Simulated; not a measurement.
# Li2Ta2Ge2O10, r2SCAN: a self-consistent calculation at fixed positions

Program: an electronic-structure code (development build), plane waves with its own PAW datasets. The cell is strained, with displaced atoms. It was generated, and needn't be a real material.

## Input

Lengths are in Å, energies in eV and positions fractional. Keys for the starting density, mixing and convergence are left out.

```yaml
crystal:
  lattice:
    - [3.838263, 4.099565, -0.01136]
    - [3.861345, -4.121108, -0.026703]
    - [3.78622, -0.022817, -6.667286]
  atoms:
    - { symbol: Li, position: [0.330093, 0.683248, 0.231334] }
    - { symbol: Li, position: [0.699791, 0.305153, 0.746569] }
    - { symbol: Ta, position: [0.005167, 0.003652, 0.997392] }
    - { symbol: Ta, position: [0.00309, 0.009326, 0.489853] }
    - { symbol: Ge, position: [0.356907, 0.630668, 0.746199] }
    - { symbol: Ge, position: [0.641186, 0.364911, 0.235057] }
    - { symbol: O, position: [0.091293, 0.94358, 0.241525] }
    - { symbol: O, position: [0.937827, 0.048694, 0.761104] }
    - { symbol: O, position: [0.711904, 0.70395, 0.149258] }
    - { symbol: O, position: [0.323947, 0.328057, 0.344257] }
    - { symbol: O, position: [0.294323, 0.300862, 0.860818] }
    - { symbol: O, position: [0.691841, 0.688397, 0.656653] }
    - { symbol: O, position: [0.23164, 0.774728, 0.95035] }
    - { symbol: O, position: [0.234946, 0.749942, 0.552532] }
    - { symbol: O, position: [0.754245, 0.236441, 0.069431] }
    - { symbol: O, position: [0.774574, 0.229398, 0.440988] }
kpoints:
  mp_grid: { grid: [4, 4, 3], shift: [0.0, 0.5, 0.0] }
magnetization:
  spin_polarized: false
scf:
  occupations: { method: methfessel_paxton, width: 0.0201 }
  lower_state_search: "off"
hamiltonian:
  pseudopotentials: { kind: paw }
  xc: r2scan
basis:
  ecutwfc: 500
```

## Result

- Free energy: -34603.3155 eV per cell, -2162.7072 eV per atom (its zero depends on the PAW datasets)
- Energy extrapolated to zero smearing: -34603.3155 eV per cell
- Valence electrons: 120
- k-points at the start of the run: 24
- Spin: not polarised

Electrons near each atom are the smooth valence density's integral over a sphere (radii in Å: Li 1.40, Ta 1.40, Ge 1.40, O 0.95). The spheres may overlap, only waves up to 11 Å⁻¹ are summed, and the values aren't ionic charges.

| Atom | Electrons |
|---|---|
| Li 1 | 3.33 |
| Li 2 | 2.93 |
| Ta 3 | 11.91 |
| Ta 4 | 11.47 |
| Ge 5 | 14.61 |
| Ge 6 | 15.29 |
| O 7 | 5.80 |
| O 8 | 5.82 |
| O 9 | 5.85 |
| O 10 | 5.89 |
| O 11 | 5.89 |
| O 12 | 5.81 |
| O 13 | 5.76 |
| O 14 | 5.75 |
| O 15 | 5.90 |
| O 16 | 5.79 |

Long-wave Fourier components of the smooth valence density, as its integral over the cell times exp(-iG·r), in electrons:

| h k l | d, Å | Re | Im |
|---|---|---|---|
| 0 0 1 | 6.649 | 2.44 | -1.56 |
| 0 1 0 | 5.190 | 6.31 | -0.43 |
| 0 1 1 | 5.187 | -16.0 | -0.99 |
| 1 0 0 | 5.175 | 7.37 | -1.07 |
| 1 0 1 | 5.153 | 16.8 | 1.04 |
| 1 -1 0 | 4.110 | 18.2 | -0.03 |
| 1 1 1 | 3.850 | -0.91 | -1.66 |
| 1 -1 -1 | 3.502 | 24.1 | -3.81 |
| 1 -1 1 | 3.490 | -22.2 | -2.19 |
| 1 0 -1 | 3.486 | -14.3 | -0.55 |
| 0 1 -1 | 3.485 | 16.2 | -0.43 |
| 0 1 2 | 3.482 | 40.7 | 2.79 |
| 1 0 2 | 3.466 | 41.7 | 1.58 |
| 1 1 0 | 3.338 | 52.0 | -0.07 |

This state isn't known to be the ground state.
